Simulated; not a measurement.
# Li8B8O16, LDA: a self-consistent calculation at fixed positions

Program: an electronic-structure code (development build), plane waves with its own PAW datasets. The cell is strained, with displaced atoms. It was generated, and needn't be a real material.

## Input

Lengths are in Å, energies in eV and positions fractional. Keys for the starting density, mixing and convergence are left out.

```yaml
crystal:
  lattice:
    - [-2.001973, 2.089048, 3.154536]
    - [6.36496, 2.059195, 3.405157]
    - [1.97212, 6.212949, -3.13885]
  atoms:
    - { symbol: Li, position: [0.016667, 0.232221, 0.243184] }
    - { symbol: Li, position: [0.498596, 0.749186, 0.234764] }
    - { symbol: Li, position: [0.490057, 0.262916, 0.729994] }
    - { symbol: Li, position: [0.990181, 0.737417, 0.754455] }
    - { symbol: Li, position: [0.988342, 0.374961, 0.88611] }
    - { symbol: Li, position: [0.495538, 0.867042, 0.879854] }
    - { symbol: Li, position: [0.514, 0.374287, 0.370081] }
    - { symbol: Li, position: [0.996606, 0.859394, 0.370724] }
    - { symbol: B, position: [0.998706, 0.986671, 0.019391] }
    - { symbol: B, position: [0.506955, 0.501054, 0.995839] }
    - { symbol: B, position: [0.504764, 0.021854, 0.50439] }
    - { symbol: B, position: [0.981541, 0.493768, 0.510444] }
    - { symbol: B, position: [0.981833, 0.12547, 0.615114] }
    - { symbol: B, position: [0.514113, 0.623681, 0.617063] }
    - { symbol: B, position: [0.50624, 0.119196, 0.143523] }
    - { symbol: B, position: [0.038218, 0.619763, 0.125177] }
    - { symbol: O, position: [0.150807, 0.126517, 0.08528] }
    - { symbol: O, position: [0.697194, 0.634181, 0.067447] }
    - { symbol: O, position: [0.681381, 0.127745, 0.563895] }
    - { symbol: O, position: [0.184857, 0.646877, 0.556434] }
    - { symbol: O, position: [0.162312, 0.047018, 0.500295] }
    - { symbol: O, position: [0.677369, 0.56443, 0.47848] }
    - { symbol: O, position: [0.6641, 0.065119, 0.987882] }
    - { symbol: O, position: [0.17371, 0.558853, 0.984602] }
    - { symbol: O, position: [0.562774, 0.474526, 0.795779] }
    - { symbol: O, position: [0.095247, 0.967423, 0.812569] }
    - { symbol: O, position: [0.051712, 0.496544, 0.308682] }
    - { symbol: O, position: [0.57674, 0.973167, 0.31203] }
    - { symbol: O, position: [0.065863, 0.298326, 0.654313] }
    - { symbol: O, position: [0.606003, 0.800885, 0.64692] }
    - { symbol: O, position: [0.587668, 0.303833, 0.133432] }
    - { symbol: O, position: [0.082776, 0.816531, 0.136957] }
kpoints:
  mp_grid: { grid: [4, 3, 3], shift: [0.5, 0.5, 0.0] }
magnetization:
  spin_polarized: false
scf:
  occupations: { method: fermi_dirac }
  lower_state_search: "off"
hamiltonian:
  pseudopotentials: { kind: paw }
  xc: lda
basis:
  ecutwfc: 420
```

## Result

- Free energy: -11730.7867 eV per cell, -366.5871 eV per atom (its zero depends on the PAW datasets)
- Energy extrapolated to zero smearing: -11730.7867 eV per cell
- Valence electrons: 144
- k-points at the start of the run: 18
- Spin: not polarised

Electrons near each atom are the smooth valence density's integral over a sphere (radii in Å: Li 1.40, B 1.15, O 0.95). The spheres may overlap, only waves up to 11 Å⁻¹ are summed, and the values aren't ionic charges.

| Atom | Electrons |
|---|---|
| Li 1 | 4.40 |
| Li 2 | 4.06 |
| Li 3 | 4.10 |
| Li 4 | 4.31 |
| Li 5 | 3.78 |
| Li 6 | 3.99 |
| Li 7 | 3.55 |
| Li 8 | 4.09 |
| B 9 | 5.23 |
| B 10 | 4.57 |
| B 11 | 5.11 |
| B 12 | 4.88 |
| B 13 | 5.68 |
| B 14 | 5.49 |
| B 15 | 5.23 |
| B 16 | 5.58 |
| O 17 | 5.98 |
| O 18 | 5.95 |
| O 19 | 6.23 |
| O 20 | 5.93 |
| O 21 | 6.05 |
| O 22 | 6.13 |
| O 23 | 5.96 |
| O 24 | 6.08 |
| O 25 | 5.96 |
| O 26 | 5.84 |
| O 27 | 6.01 |
| O 28 | 5.97 |
| O 29 | 5.92 |
| O 30 | 5.88 |
| O 31 | 5.95 |
| O 32 | 6.06 |

Long-wave Fourier components of the smooth valence density, as the integral over the cell of the density times exp(-iG·r), in electrons:

| h k l | d, Å | Re | Im |
|---|---|---|---|
| 0 1 0 | 7.203 | 0.92 | 2.10 |
| 0 0 1 | 6.958 | 0.06 | -0.58 |
| 0 1 1 | 5.868 | 0.29 | -1.42 |
| 0 1 -1 | 4.436 | -0.58 | 0.41 |
| 1 0 0 | 4.264 | 2.00 | 2.25 |
| 1 1 0 | 3.809 | 2.02 | -0.61 |
| 1 0 -1 | 3.719 | 0.19 | -0.27 |
| 0 2 1 | 3.628 | -2.56 | 0.66 |
| 0 2 0 | 3.602 | 13.3 | -13.2 |
| 1 0 1 | 3.558 | 1.21 | -2.56 |
| 1 -1 0 | 3.544 | -0.46 | -2.26 |
| 0 1 2 | 3.533 | -1.78 | -1.41 |
| 1 1 1 | 3.492 | 10.9 | 13.5 |
| 0 0 2 | 3.479 | 10.5 | -16.8 |

This state isn't known to be the ground state.
